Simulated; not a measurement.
# LuSe2Cs, PBE: a self-consistent calculation at fixed positions

Program: an electronic-structure code (development build), plane waves with its own PAW datasets. The cell is a known structure type with other elements put in, then strained and with its atoms displaced. It was generated, and needn't be a real material.

## Input

Lengths are in Å, energies in eV and positions fractional. Keys for the starting density, mixing and convergence are left out.

```yaml
crystal:
  lattice:
    - [2.042705, 3.755439, -0.086138]
    - [-1.985705, 3.72253, -0.07009]
    - [-0.049612, -2.664706, 8.138501]
  atoms:
    - { symbol: Lu, position: [0.486737, 0.440513, 0.516535] }
    - { symbol: Se, position: [0.241887, 0.192782, 0.701786] }
    - { symbol: Se, position: [0.805146, 0.733612, 0.334336] }
    - { symbol: Cs, position: [0.017068, 0.062722, 0.992769] }
kpoints:
  mp_grid: { grid: [5, 5, 3], shift: [0.5, 0.0, 0.5] }
magnetization:
  spin_polarized: false
scf:
  occupations: { method: fermi_dirac }
  lower_state_search: "off"
hamiltonian:
  pseudopotentials: { kind: paw }
  xc: pbe
basis:
  ecutwfc: 420
```

## Result

- Free energy: -31347.6159 eV per cell, -7836.9040 eV per atom (its zero depends on the PAW datasets)
- Energy extrapolated to zero smearing: -31347.6159 eV per cell
- Valence electrons: 66
- k-points at the start of the run: 38
- Spin: not polarised

Electrons near each atom are the smooth valence density's integral over a sphere (radii in Å: Lu 1.40, Se 1.40, Cs 1.40). The spheres may overlap, only waves up to 11 Å⁻¹ are summed, and the values aren't ionic charges.

| Atom | Electrons |
|---|---|
| Lu 1 | 22.85 |
| Se 2 | 15.16 |
| Se 3 | 15.18 |
| Cs 4 | 6.73 |

Long-wave Fourier components of the smooth valence density, as its integral over the cell times exp(-iG·r), in electrons:

| h k l | d, Å | Re | Im |
|---|---|---|---|
| 0 0 1 | 8.081 | -27.9 | 4.14 |
| 0 0 2 | 4.040 | 7.07 | 0.27 |
| 1 1 -1 | 3.716 | -10.3 | -11.9 |
| 1 1 0 | 3.529 | -2.58 | 4.44 |
| 1 0 0 | 3.517 | -9.86 | -2.70 |
| 0 1 0 | 3.479 | -10.6 | -7.57 |
| 1 0 -1 | 3.449 | -1.36 | 3.67 |
| 0 1 -1 | 3.395 | -1.67 | -0.83 |
| 1 1 -2 | 3.242 | 36.2 | 15.3 |
| 1 0 1 | 3.040 | 37.8 | -5.24 |
| 0 1 1 | 3.028 | 38.2 | 5.73 |
| 1 0 -2 | 2.911 | -0.76 | -4.41 |
| 1 1 1 | 2.901 | 1.19 | -7.55 |
| 0 1 -2 | 2.868 | 0.75 | -4.38 |

This state isn't known to be the ground state.
